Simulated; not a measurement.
# Pd4Pb2La4, PBE: a self-consistent calculation at fixed positions

Program: an electronic-structure code (development build), plane waves with its own PAW datasets. The cell matches entry 1532870 of the Crystallography Open Database, at 0.993 times its volume per atom.

## Input

Lengths are in Å, energies in eV and positions fractional. Keys for the starting density, mixing and convergence are left out.

```yaml
crystal:
  lattice:
    - [7.932388, 0.0, 0.0]
    - [0.0, 7.932388, 0.0]
    - [0.0, 0.0, 3.924443]
  atoms:
    - { symbol: Pd, position: [0.3767, 0.8767, 0.0] }
    - { symbol: Pd, position: [0.1233, 0.3767, 0.0] }
    - { symbol: Pd, position: [0.6233, 0.1233, 0.0] }
    - { symbol: Pd, position: [0.8767, 0.6233, 0.0] }
    - { symbol: Pb, position: [0.0, 0.0, 0.0] }
    - { symbol: Pb, position: [0.5, 0.5, 0.0] }
    - { symbol: La, position: [0.1778, 0.6778, 0.5] }
    - { symbol: La, position: [0.3222, 0.1778, 0.5] }
    - { symbol: La, position: [0.8222, 0.3222, 0.5] }
    - { symbol: La, position: [0.6778, 0.8222, 0.5] }
kpoints:
  mp_grid: { grid: [3, 3, 5], shift: [0.5, 0.5, 0.5] }
magnetization:
  spin_polarized: false
scf:
  occupations: { method: fermi_dirac }
  lower_state_search: "off"
hamiltonian:
  pseudopotentials: { kind: paw }
  xc: pbe
basis:
  ecutwfc: 420
```

## Result

- Free energy: -76713.0107 eV per cell, -7671.3011 eV per atom (its zero depends on the PAW datasets)
- Energy extrapolated to zero smearing: -76712.9148 eV per cell
- Valence electrons: 144
- k-points at the start of the run: 9
- Spin: not polarised

Electrons near each atom are the smooth valence density's integral over a sphere (radii in Å: Pd 1.40, Pb 1.40, La 1.40). The spheres may overlap, only waves up to 11 Å⁻¹ are summed, and the values aren't ionic charges.

| Atom | Electrons |
|---|---|
| Pd 1 | 17.35 |
| Pd 2 | 17.35 |
| Pd 3 | 17.35 |
| Pd 4 | 17.35 |
| Pb 5 | 12.09 |
| Pb 6 | 12.09 |
| La 7 | 8.25 |
| La 8 | 8.25 |
| La 9 | 8.25 |
| La 10 | 8.25 |

Long-wave Fourier components of the smooth valence density, as its integral over the cell times exp(-iG·r), in electrons:

| h k l | d, Å | Re | Im |
|---|---|---|---|
| 1 1 0 | 5.609 | -15.5 | 0.00 |
| 1 -1 0 | 5.609 | -15.5 | 0.00 |
| 0 2 0 | 3.966 | 5.77 | 0.00 |
| 2 0 0 | 3.966 | 5.77 | 0.00 |
| 0 0 1 | 3.924 | 51.2 | 0.00 |
| 1 2 0 | 3.547 | 22.1 | 0.00 |
| 1 -2 0 | 3.547 | -22.1 | 0.00 |
| 2 1 0 | 3.547 | -22.1 | 0.00 |
| 2 -1 0 | 3.547 | 22.1 | 0.00 |
| 1 1 1 | 3.216 | -5.61 | 0.00 |
| 1 1 -1 | 3.216 | -5.61 | 0.00 |
| 1 -1 1 | 3.216 | -5.61 | 0.00 |
| 1 -1 -1 | 3.216 | -5.61 | 0.00 |
| 2 2 0 | 2.804 | 19.3 | 0.00 |

This state isn't known to be the ground state.
